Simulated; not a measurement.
# Zn8Sb8, LDA: a self-consistent calculation at fixed positions

Program: an electronic-structure code (development build), plane waves with its own PAW datasets. The cell is a known structure type with other elements put in, at an estimated volume, with no exact symmetry. It was generated, and needn't be a real material.

## Input

Lengths are in Å, energies in eV and positions fractional. Keys for the starting density, mixing and convergence are left out.

```yaml
crystal:
  lattice:
    - [6.14572166, -0.01807568, 0.02799507]
    - [-0.02250336, 7.71678117, -0.12980266]
    - [0.03653629, -0.1360742, 8.04972633]
  atoms:
    - { symbol: Zn, position: [0.453857, 0.133113, 0.932502] }
    - { symbol: Zn, position: [0.009231, 0.882169, 0.366912] }
    - { symbol: Zn, position: [0.957793, 0.364899, 0.161789] }
    - { symbol: Zn, position: [0.544544, 0.592913, 0.657386] }
    - { symbol: Zn, position: [0.542363, 0.898293, 0.128704] }
    - { symbol: Zn, position: [0.967012, 0.06319, 0.686365] }
    - { symbol: Zn, position: [0.105081, 0.652942, 0.879786] }
    - { symbol: Zn, position: [0.440036, 0.393446, 0.371836] }
    - { symbol: Sb, position: [0.080356, 0.04572, 0.127726] }
    - { symbol: Sb, position: [0.345402, 0.926053, 0.634146] }
    - { symbol: Sb, position: [0.595129, 0.443647, 0.874872] }
    - { symbol: Sb, position: [0.840274, 0.614118, 0.383837] }
    - { symbol: Sb, position: [0.874458, 0.942495, 0.892471] }
    - { symbol: Sb, position: [0.632283, 0.076763, 0.409811] }
    - { symbol: Sb, position: [0.350647, 0.58594, 0.081195] }
    - { symbol: Sb, position: [0.156731, 0.381922, 0.56919] }
kpoints:
  mp_grid: { grid: [3, 3, 3], shift: [0.0, 0.5, 0.0] }
magnetization:
  spin_polarized: true
scf:
  occupations: { method: cold, width: 0.0282 }
hamiltonian:
  pseudopotentials: { kind: paw }
  xc: lda
basis:
  ecutwfc: 420
```

## Result

- Free energy: -76648.6794 eV per cell, -4790.5425 eV per atom (its zero depends on the PAW datasets)
- Energy extrapolated to zero smearing: -76648.6794 eV per cell
- Valence electrons: 216
- k-points at the start of the run: 14
- Spin: collinear, with every site's spin moment under 0.01 μB

Electrons near each atom are the smooth valence density's integral over a sphere (radii in Å: Zn 1.40, Sb 1.40). The spheres may overlap, only waves up to 11 Å⁻¹ are summed, and the values aren't ionic charges.

| Atom | Electrons |
|---|---|
| Zn 1 | 11.20 |
| Zn 2 | 11.59 |
| Zn 3 | 11.12 |
| Zn 4 | 11.55 |
| Zn 5 | 11.26 |
| Zn 6 | 11.87 |
| Zn 7 | 11.33 |
| Zn 8 | 11.32 |
| Sb 9 | 13.46 |
| Sb 10 | 13.15 |
| Sb 11 | 13.53 |
| Sb 12 | 13.22 |
| Sb 13 | 13.79 |
| Sb 14 | 13.17 |
| Sb 15 | 13.44 |
| Sb 16 | 13.14 |

Long-wave Fourier components of the smooth valence density, as its integral over the cell times exp(-iG·r), in electrons:

| h k l | d, Å | Re | Im |
|---|---|---|---|
| 0 0 1 | 8.046 | 4.74 | -0.81 |
| 0 1 0 | 7.713 | 8.36 | 4.36 |
| 1 0 0 | 6.146 | -0.73 | -4.67 |
| 0 1 -1 | 5.664 | 7.01 | 2.98 |
| 0 1 1 | 5.477 | 1.41 | 4.47 |
| 1 0 1 | 4.905 | 4.09 | -11.2 |
| 1 0 -1 | 4.863 | -8.65 | 3.74 |
| 1 -1 0 | 4.820 | 18.5 | 2.80 |
| 1 1 0 | 4.793 | 15.6 | 11.5 |
| 1 -1 1 | 4.187 | -2.74 | 11.8 |
| 1 1 -1 | 4.144 | 12.5 | -13.1 |
| 1 1 1 | 4.093 | 17.3 | 16.7 |
| 1 -1 -1 | 4.084 | -7.45 | -2.47 |
| 0 0 2 | 4.023 | 9.58 | 5.05 |

This state isn't known to be the ground state.
